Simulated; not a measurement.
# Cr7Ti4, PBE: a self-consistent calculation at fixed positions

Program: an electronic-structure code (development build), plane waves with its own PAW datasets. The cell is a crystal's, with a point defect. It was generated, and needn't be a real material.

## Input

Lengths are in Å, energies in eV and positions fractional. Keys for the starting density, mixing and convergence are left out.

```yaml
crystal:
  lattice:
    - [4.902962, 0.085349, 0.013435]
    - [-2.377566, 4.065578, -0.092501]
    - [0.021805, -0.160774, 7.793431]
  atoms:
    - { symbol: Cr, position: [0.820744, 0.64474, 0.241652] }
    - { symbol: Cr, position: [0.170111, 0.833538, 0.75032] }
    - { symbol: Cr, position: [0.341941, 0.164926, 0.256555] }
    - { symbol: Cr, position: [0.826086, 0.136176, 0.245373] }
    - { symbol: Cr, position: [0.686229, 0.840599, 0.755641] }
    - { symbol: Cr, position: [0.016313, 0.02435, 0.994086] }
    - { symbol: Cr, position: [0.015095, 0.005139, 0.503668] }
    - { symbol: Ti, position: [0.338753, 0.684469, 0.086498] }
    - { symbol: Ti, position: [0.648724, 0.328104, 0.555409] }
    - { symbol: Ti, position: [0.315963, 0.651345, 0.441956] }
    - { symbol: Ti, position: [0.680119, 0.33118, 0.92853] }
kpoints:
  mp_grid: { grid: [4, 5, 3], shift: [0.0, 0.5, 0.0] }
magnetization:
  spin_polarized: false
scf:
  occupations: { method: fermi_dirac }
  lower_state_search: "off"
hamiltonian:
  pseudopotentials: { kind: paw }
  xc: pbe
basis:
  ecutwfc: 420
```

## Result

- Free energy: -33640.7799 eV per cell, -3058.2527 eV per atom (its zero depends on the PAW datasets)
- Energy extrapolated to zero smearing: -33640.5744 eV per cell
- Valence electrons: 146
- k-points at the start of the run: 31
- Spin: not polarised

Electrons near each atom are the smooth valence density's integral over a sphere (radii in Å: Cr 1.40, Ti 1.40). The spheres may overlap, only waves up to 11 Å⁻¹ are summed, and the values aren't ionic charges.

| Atom | Electrons |
|---|---|
| Cr 1 | 14.02 |
| Cr 2 | 13.70 |
| Cr 3 | 14.05 |
| Cr 4 | 14.10 |
| Cr 5 | 13.72 |
| Cr 6 | 13.90 |
| Cr 7 | 13.83 |
| Ti 8 | 11.07 |
| Ti 9 | 11.00 |
| Ti 10 | 11.03 |
| Ti 11 | 10.97 |

Long-wave Fourier components of the smooth valence density, as its integral over the cell times exp(-iG·r), in electrons:

| h k l | d, Å | Re | Im |
|---|---|---|---|
| 0 0 1 | 7.788 | -0.29 | -13.4 |
| 1 0 0 | 4.275 | 9.61 | 8.57 |
| 1 -1 0 | 4.143 | 9.90 | -10.4 |
| 0 1 0 | 4.104 | 22.5 | 7.54 |
| 0 0 2 | 3.894 | -9.94 | -0.43 |
| 1 0 -1 | 3.773 | 3.79 | 4.81 |
| 1 0 1 | 3.723 | -1.11 | 1.26 |
| 1 -1 1 | 3.699 | 2.06 | -1.86 |
| 0 1 -1 | 3.695 | 16.1 | -6.00 |
| 1 -1 -1 | 3.618 | -3.86 | 5.53 |
| 0 1 1 | 3.570 | -13.0 | 6.32 |
| 1 0 -2 | 2.902 | 6.17 | -10.8 |
| 0 1 -2 | 2.885 | -8.69 | -11.4 |
| 1 -1 2 | 2.876 | 4.82 | 7.24 |

This state isn't known to be the ground state.
